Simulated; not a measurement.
# Co2Ge2Ce2, PBE: a self-consistent calculation at fixed positions

Program: an electronic-structure code (development build), plane waves with its own PAW datasets. The cell matches entry 1528193 of the Crystallography Open Database, at 1.036 times its volume per atom.

## Input

Lengths are in Å, energies in eV and positions fractional. Keys for the starting density, mixing and convergence are left out.

```yaml
crystal:
  lattice:
    - [4.219765, 0.0, 0.0]
    - [0.0, 4.219765, 0.0]
    - [0.0, 0.0, 6.946927]
  atoms:
    - { symbol: Co, position: [0.0, 0.0, 0.0] }
    - { symbol: Co, position: [0.5, 0.5, 0.0] }
    - { symbol: Ge, position: [0.0, 0.5, 0.83] }
    - { symbol: Ge, position: [0.5, 0.0, 0.17] }
    - { symbol: Ce, position: [0.0, 0.5, 0.33] }
    - { symbol: Ce, position: [0.5, 0.0, 0.67] }
kpoints:
  mp_grid: { grid: [4, 4, 3], shift: [0.5, 0.5, 0.0] }
magnetization:
  spin_polarized: false
scf:
  occupations: { method: cold, width: 0.0727 }
  lower_state_search: "off"
hamiltonian:
  pseudopotentials: { kind: paw }
  xc: pbe
basis:
  ecutwfc: 420
```

## Result

- Free energy: -31996.2815 eV per cell, -5332.7136 eV per atom (its zero depends on the PAW datasets)
- Energy extrapolated to zero smearing: -31996.2716 eV per cell
- Valence electrons: 86
- k-points at the start of the run: 6
- Spin: not polarised

Electrons near each atom are the smooth valence density's integral over a sphere (radii in Å: Co 1.39, Ge 1.40, Ce 1.40). The spheres may overlap, only waves up to 11 Å⁻¹ are summed, and the values aren't ionic charges.

| Atom | Electrons |
|---|---|
| Co 1 | 16.82 |
| Co 2 | 16.82 |
| Ge 3 | 13.24 |
| Ge 4 | 13.24 |
| Ce 5 | 9.34 |
| Ce 6 | 9.34 |

Long-wave Fourier components of the smooth valence density, as its integral over the cell times exp(-iG·r), in electrons:

| h k l | d, Å | Re | Im |
|---|---|---|---|
| 0 0 1 | 6.947 | 35.0 | 0.00 |
| 0 1 1 | 3.607 | 0.00 | -8.23 |
| 0 1 -1 | 3.607 | 0.00 | 8.23 |
| 1 0 1 | 3.607 | 0.00 | 8.23 |
| 1 0 -1 | 3.607 | 0.00 | -8.23 |
| 0 0 2 | 3.474 | 9.42 | 0.00 |
| 1 1 0 | 2.984 | -3.05 | 0.00 |
| 1 -1 0 | 2.984 | -3.05 | 0.00 |
| 1 1 1 | 2.742 | 18.9 | 0.00 |
| 1 1 -1 | 2.742 | 18.9 | 0.00 |
| 1 -1 1 | 2.742 | 18.9 | 0.00 |
| 1 -1 -1 | 2.742 | 18.9 | 0.00 |
| 0 1 2 | 2.682 | 0.00 | -21.4 |
| 0 1 -2 | 2.682 | 0.00 | 21.4 |

This state isn't known to be the ground state.
